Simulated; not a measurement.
# ErMn, a composed functional: a self-consistent calculation at fixed positions

Program: an electronic-structure code (development build), plane waves with its own PAW datasets. The cell is a known structure type with other elements put in, then strained and with its atoms displaced. It was generated, and needn't be a real material.

## Input

Lengths are in Å, energies in eV and positions fractional. Keys for the starting density, mixing and convergence are left out.

```yaml
crystal:
  lattice:
    - [3.099098, 0.041287, 0.059621]
    - [0.041287, 3.352368, -0.049016]
    - [0.059621, -0.049016, 3.100547]
  atoms:
    - { symbol: Er, position: [0.998497, 0.986778, 0.985096] }
    - { symbol: Mn, position: [0.51809, 0.516987, 0.492] }
kpoints:
  mp_grid: { grid: [6, 5, 6], shift: [0.5, 0.0, 0.5] }
magnetization:
  spin_polarized: false
scf:
  occupations: { method: fermi_dirac }
  lower_state_search: "off"
hamiltonian:
  pseudopotentials: { kind: paw }
  xc: { exchange: { rpw86: 0.82, pbe: 0.18 }, correlation: pbe }
basis:
  ecutwfc: 420
```

## Result

- Free energy: -16058.6255 eV per cell, -8029.3128 eV per atom (its zero depends on the PAW datasets)
- Energy extrapolated to zero smearing: -16058.4142 eV per cell
- Valence electrons: 37
- k-points at the start of the run: 90
- Spin: not polarised

Electrons near each atom are the smooth valence density's integral over a sphere (radii in Å: Er 1.40, Mn 1.40). The spheres may overlap, only waves up to 11 Å⁻¹ are summed, and the values aren't ionic charges.

| Atom | Electrons |
|---|---|
| Er 1 | 20.47 |
| Mn 2 | 14.68 |

Long-wave Fourier components of the smooth valence density, as its integral over the cell times exp(-iG·r), in electrons:

| h k l | d, Å | Re | Im |
|---|---|---|---|
| 0 1 0 | 3.350 | 4.43 | 2.49 |
| 0 0 1 | 3.098 | 4.15 | 0.86 |
| 1 0 0 | 3.097 | 4.27 | 1.35 |
| 0 1 -1 | 2.311 | 20.3 | -1.47 |
| 1 1 0 | 2.305 | 20.1 | -0.79 |
| 1 -1 0 | 2.244 | 19.8 | -0.90 |
| 0 1 1 | 2.240 | 19.6 | 1.54 |
| 1 0 1 | 2.234 | 19.7 | 0.65 |
| 1 0 -1 | 2.148 | 18.9 | -2.23 |
| 1 -1 1 | 1.862 | 2.41 | -0.11 |
| 1 1 1 | 1.856 | 2.34 | 2.88 |
| 1 1 -1 | 1.842 | 2.61 | 1.82 |
| 1 -1 -1 | 1.776 | 2.10 | -1.08 |
| 0 2 0 | 1.675 | 13.8 | 0.04 |

This state isn't known to be the ground state.
